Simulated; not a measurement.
# SnZnNa6, r2SCAN: a self-consistent calculation at fixed positions

Program: an electronic-structure code (development build), plane waves with its own PAW datasets. The cell is a crystal's, with a point defect. It was generated, and needn't be a real material.

## Input

Lengths are in Å, energies in eV and positions fractional. Keys for the starting density, mixing and convergence are left out.

```yaml
crystal:
  lattice:
    - [0.077201, 5.320694, -0.015163]
    - [4.85102, -2.589279, -0.039141]
    - [1.354699, 0.044, -9.125255]
  atoms:
    - { symbol: Sn, position: [0.147412, 0.292196, 0.748971] }
    - { symbol: Zn, position: [0.006448, 0.010312, 0.997963] }
    - { symbol: Na, position: [0.477308, 0.946905, 0.725686] }
    - { symbol: Na, position: [0.516872, 0.059506, 0.273903] }
    - { symbol: Na, position: [0.296508, 0.589997, 0.071631] }
    - { symbol: Na, position: [0.717417, 0.416161, 0.931168] }
    - { symbol: Na, position: [0.172192, 0.347387, 0.41108] }
    - { symbol: Na, position: [0.834763, 0.65268, 0.588218] }
kpoints:
  mp_grid: { grid: [4, 4, 2], shift: [0.5, 0.5, 0.5] }
magnetization:
  spin_polarized: false
scf:
  occupations: { method: fermi_dirac }
  lower_state_search: "off"
hamiltonian:
  pseudopotentials: { kind: paw }
  xc: r2scan
basis:
  ecutwfc: 500
```

## Result

- Free energy: -18296.0832 eV per cell, -2287.0104 eV per atom (its zero depends on the PAW datasets)
- Energy extrapolated to zero smearing: -18296.0583 eV per cell
- Valence electrons: 80
- k-points at the start of the run: 16
- Spin: not polarised

Electrons near each atom are the smooth valence density's integral over a sphere (radii in Å: Sn 1.40, Zn 1.40, Na 1.40). The spheres may overlap, only waves up to 11 Å⁻¹ are summed, and the values aren't ionic charges.

| Atom | Electrons |
|---|---|
| Sn 1 | 12.32 |
| Zn 2 | 11.11 |
| Na 3 | 8.28 |
| Na 4 | 8.22 |
| Na 5 | 8.26 |
| Na 6 | 8.29 |
| Na 7 | 8.26 |
| Na 8 | 8.22 |

Long-wave Fourier components of the smooth valence density, as its integral over the cell times exp(-iG·r), in electrons:

| h k l | d, Å | Re | Im |
|---|---|---|---|
| 0 0 1 | 9.112 | 9.79 | 13.1 |
| 0 1 0 | 4.828 | -0.20 | -11.5 |
| 1 0 0 | 4.715 | 5.43 | -9.51 |
| 1 -1 0 | 4.605 | 4.22 | 8.25 |
| 0 1 1 | 4.572 | 5.82 | -2.93 |
| 0 0 2 | 4.556 | 1.00 | -0.24 |
| 1 0 1 | 4.333 | -0.13 | 6.95 |
| 1 -1 -1 | 4.231 | 1.05 | -5.64 |
| 1 0 -1 | 4.056 | 5.36 | -6.60 |
| 0 1 -1 | 4.015 | 1.65 | 2.08 |
| 1 -1 1 | 3.999 | 4.13 | 6.24 |
| 0 1 2 | 3.607 | 5.15 | 8.99 |
| 1 0 2 | 3.417 | 17.4 | 7.75 |
| 1 -1 -2 | 3.358 | 16.3 | -6.74 |

This state isn't known to be the ground state.
